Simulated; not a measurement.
# H4Cl4O6Mo2, r2SCAN: a self-consistent calculation at fixed positions

Program: an electronic-structure code (development build), plane waves with its own PAW datasets. The cell is strained, with displaced atoms. It was generated, and needn't be a real material.

## Input

Lengths are in Å, energies in eV and positions fractional. Keys for the starting density, mixing and convergence are left out.

```yaml
crystal:
  lattice:
    - [8.95811, 0.16318, -0.371073]
    - [0.068773, 3.634575, -0.06916]
    - [-0.277922, -0.122905, 7.232548]
  atoms:
    - { symbol: H, position: [0.118885, 0.221651, 0.036916] }
    - { symbol: H, position: [0.383957, 0.77585, 0.535084] }
    - { symbol: H, position: [0.880363, 0.217626, 0.040575] }
    - { symbol: H, position: [0.611506, 0.782139, 0.542114] }
    - { symbol: Cl, position: [0.239617, 0.228378, 0.195939] }
    - { symbol: Cl, position: [0.254969, 0.768549, 0.700016] }
    - { symbol: Cl, position: [0.750949, 0.229462, 0.203036] }
    - { symbol: Cl, position: [0.751477, 0.763047, 0.695222] }
    - { symbol: O, position: [0.993316, 0.738418, 0.212251] }
    - { symbol: O, position: [0.501719, 0.265508, 0.711318] }
    - { symbol: O, position: [0.000943, 0.256122, 0.491683] }
    - { symbol: O, position: [0.508073, 0.72998, 0.990794] }
    - { symbol: O, position: [0.002677, 0.235985, 0.927942] }
    - { symbol: O, position: [0.49537, 0.75422, 0.415695] }
    - { symbol: Mo, position: [0.997739, 0.315615, 0.247034] }
    - { symbol: Mo, position: [0.494986, 0.668735, 0.752173] }
kpoints:
  mp_grid: { grid: [2, 5, 3], shift: [0.0, 0.5, 0.5] }
magnetization:
  spin_polarized: false
scf:
  occupations: { method: fermi_dirac }
  lower_state_search: "off"
hamiltonian:
  pseudopotentials: { kind: paw }
  xc: r2scan
basis:
  ecutwfc: 500
```

## Result

- Free energy: -17738.3428 eV per cell, -1108.6464 eV per atom (its zero depends on the PAW datasets)
- Energy extrapolated to zero smearing: -17738.3425 eV per cell
- Valence electrons: 96
- k-points at the start of the run: 16
- Spin: not polarised

Electrons near each atom are the smooth valence density's integral over a sphere (radii in Å: H 0.66, Cl 1.28, O 0.95, Mo 1.40). The spheres may overlap, only waves up to 11 Å⁻¹ are summed, and the values aren't ionic charges.

| Atom | Electrons |
|---|---|
| H 1 | 0.77 |
| H 2 | 0.65 |
| H 3 | 0.63 |
| H 4 | 0.67 |
| Cl 5 | 6.40 |
| Cl 6 | 6.35 |
| Cl 7 | 6.30 |
| Cl 8 | 6.27 |
| O 9 | 6.08 |
| O 10 | 6.25 |
| O 11 | 5.59 |
| O 12 | 5.66 |
| O 13 | 5.57 |
| O 14 | 5.52 |
| Mo 15 | 14.60 |
| Mo 16 | 15.08 |

Long-wave Fourier components of the smooth valence density, as its integral over the cell times exp(-iG·r), in electrons:

| h k l | d, Å | Re | Im |
|---|---|---|---|
| 1 0 0 | 8.933 | 0.32 | 0.13 |
| 0 0 1 | 7.212 | 0.41 | -0.43 |
| 1 0 -1 | 5.840 | 3.30 | 29.8 |
| 1 0 1 | 5.407 | 4.62 | -29.0 |
| 2 0 0 | 4.466 | 32.0 | 0.67 |
| 2 0 -1 | 3.938 | 0.87 | -0.74 |
| 2 0 1 | 3.670 | 0.08 | -1.35 |
| 0 1 0 | 3.631 | -6.62 | -0.32 |
| 0 0 2 | 3.606 | -22.5 | -6.81 |
| 1 0 -2 | 3.439 | 0.17 | 1.00 |
| 1 1 0 | 3.406 | 1.61 | -27.0 |
| 1 -1 0 | 3.324 | 1.57 | 26.3 |
| 0 1 -1 | 3.288 | 16.8 | -2.89 |
| 1 0 2 | 3.256 | 0.66 | -1.11 |

This state isn't known to be the ground state.
